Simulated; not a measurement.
# Na2Hg, PBE0: a self-consistent calculation at fixed positions

Program: an electronic-structure code (development build), plane waves with its own PAW datasets. The cell is a known structure type with other elements put in, at an estimated volume. It was generated, and needn't be a real material.

## Input

Lengths are in Å, energies in eV and positions fractional. Keys for the starting density, mixing and convergence are left out.

```yaml
crystal:
  lattice:
    - [3.619501, 0.0, 0.0]
    - [-1.80975, 3.134586, 0.0]
    - [0.0, 0.0, 5.899663]
  atoms:
    - { symbol: Na, position: [0.33333, 0.66667, 0.261] }
    - { symbol: Na, position: [0.66667, 0.33333, 0.796] }
    - { symbol: Hg, position: [0.0, 0.0, 0.028] }
kpoints:
  mp_grid: { grid: [4, 4, 2], shift: [0, 0, 0] }
magnetization:
  spin_polarized: false
scf:
  occupations: { method: methfessel_paxton, width: 0.0515 }
hamiltonian:
  pseudopotentials: { kind: paw }
  xc: pbe0
basis:
  ecutwfc: 420
```

## Result

The hybrid ran on the mesh above. Its free energy and density were then corrected to a 6×6×3 mesh, by adding the change that a PBE run showed between the two meshes.

- Free energy: -16784.9892 eV per cell, -5594.9964 eV per atom (its zero depends on the PAW datasets)
- Valence electrons: 38
- k-points at the start of the run: 8
- Spin: not polarised

Electrons near each atom are the smooth valence density's integral over a sphere (radii in Å: Na 1.40, Hg 1.40). The spheres may overlap, only waves up to 11 Å⁻¹ are summed, and the values aren't ionic charges.

| Atom | Electrons |
|---|---|
| Na 1 | 8.70 |
| Na 2 | 8.71 |
| Hg 3 | 18.83 |

Long-wave Fourier components of the smooth valence density, as its integral over the cell times exp(-iG·r), in electrons:

| h k l | d, Å | Re | Im |
|---|---|---|---|
| 0 0 1 | 5.900 | 19.1 | -3.40 |
| 1 0 0 | 3.135 | 6.18 | 0.00 |
| 0 1 0 | 3.135 | 6.18 | 0.00 |
| 1 -1 0 | 3.135 | 6.18 | 0.00 |
| 0 0 2 | 2.950 | -0.45 | 0.25 |
| 1 0 1 | 2.768 | -0.12 | 0.06 |
| 1 0 -1 | 2.768 | 21.5 | 3.86 |
| 1 -1 1 | 2.768 | 21.5 | -3.86 |
| 1 -1 -1 | 2.768 | -0.12 | -0.06 |
| 0 1 1 | 2.768 | 21.5 | -3.86 |
| 0 1 -1 | 2.768 | -0.12 | -0.06 |
| 1 0 2 | 2.148 | 11.3 | -4.16 |
| 1 0 -2 | 2.148 | 15.2 | 5.63 |
| 0 1 2 | 2.148 | 15.2 | -5.63 |

This state isn't known to be the ground state.
